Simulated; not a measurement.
# O6Ho2H6, PBE: a self-consistent calculation at fixed positions

Program: an electronic-structure code (development build), plane waves with its own PAW datasets. The cell is strained, with displaced atoms. It was generated, and needn't be a real material.

## Input

Lengths are in Å, energies in eV and positions fractional. Keys for the starting density, mixing and convergence are left out.

```yaml
crystal:
  lattice:
    - [6.167854, -0.036731, 0.046717]
    - [-3.115738, 5.410148, -0.063865]
    - [0.02649, -0.026521, 3.488198]
  atoms:
    - { symbol: O, position: [0.41088, 0.330119, 0.25876] }
    - { symbol: O, position: [0.056339, 0.380348, 0.752765] }
    - { symbol: O, position: [0.694251, 0.078583, 0.243394] }
    - { symbol: O, position: [0.614996, 0.694065, 0.758955] }
    - { symbol: O, position: [0.921396, 0.609471, 0.251469] }
    - { symbol: O, position: [0.318592, 0.91598, 0.763376] }
    - { symbol: Ho, position: [0.340536, 0.67294, 0.240721] }
    - { symbol: Ho, position: [0.676948, 0.336872, 0.764999] }
    - { symbol: H, position: [0.266778, 0.121377, 0.237851] }
    - { symbol: H, position: [0.139276, 0.306041, 0.759651] }
    - { symbol: H, position: [0.86336, 0.123152, 0.242292] }
    - { symbol: H, position: [0.736857, 0.891882, 0.772264] }
    - { symbol: H, position: [0.861164, 0.715235, 0.242359] }
    - { symbol: H, position: [0.163363, 0.861783, 0.74909] }
kpoints:
  mp_grid: { grid: [4, 4, 5], shift: [0.0, 0.5, 0.0] }
magnetization:
  spin_polarized: false
scf:
  occupations: { method: fermi_dirac }
  lower_state_search: "off"
hamiltonian:
  pseudopotentials: { kind: paw }
  xc: pbe
basis:
  ecutwfc: 420
```

## Result

- Free energy: -26140.7600 eV per cell, -1867.1971 eV per atom (its zero depends on the PAW datasets)
- Energy extrapolated to zero smearing: -26140.0405 eV per cell
- Valence electrons: 84
- k-points at the start of the run: 40
- Spin: not polarised

Electrons near each atom are the smooth valence density's integral over a sphere (radii in Å: O 0.95, Ho 1.40, H 0.66). The spheres may overlap, only waves up to 11 Å⁻¹ are summed, and the values aren't ionic charges.

| Atom | Electrons |
|---|---|
| O 1 | 5.71 |
| O 2 | 6.01 |
| O 3 | 5.90 |
| O 4 | 5.77 |
| O 5 | 5.94 |
| O 6 | 6.00 |
| Ho 7 | 18.94 |
| Ho 8 | 18.97 |
| H 9 | 0.71 |
| H 10 | 1.44 |
| H 11 | 1.16 |
| H 12 | 0.83 |
| H 13 | 1.24 |
| H 14 | 1.47 |

Long-wave Fourier components of the smooth valence density, as its integral over the cell times exp(-iG·r), in electrons:

| h k l | d, Å | Re | Im |
|---|---|---|---|
| 0 1 0 | 5.391 | -19.0 | 0.83 |
| 1 -1 0 | 5.380 | -20.5 | 0.84 |
| 1 0 0 | 5.327 | -18.7 | 2.50 |
| 0 0 1 | 3.488 | 3.13 | -0.01 |
| 1 -2 0 | 3.121 | 15.6 | 0.99 |
| 1 1 0 | 3.090 | 17.0 | -2.93 |
| 2 -1 0 | 3.083 | 14.9 | -0.83 |
| 1 -1 1 | 2.954 | 13.8 | -1.42 |
| 0 1 -1 | 2.949 | -16.6 | 0.12 |
| 1 0 1 | 2.925 | -16.8 | 2.18 |
| 1 0 -1 | 2.910 | 14.6 | -0.99 |
| 0 1 1 | 2.909 | 15.6 | 0.06 |
| 1 -1 -1 | 2.899 | -16.4 | 1.26 |
| 0 2 0 | 2.696 | -13.7 | 1.97 |

This state isn't known to be the ground state.
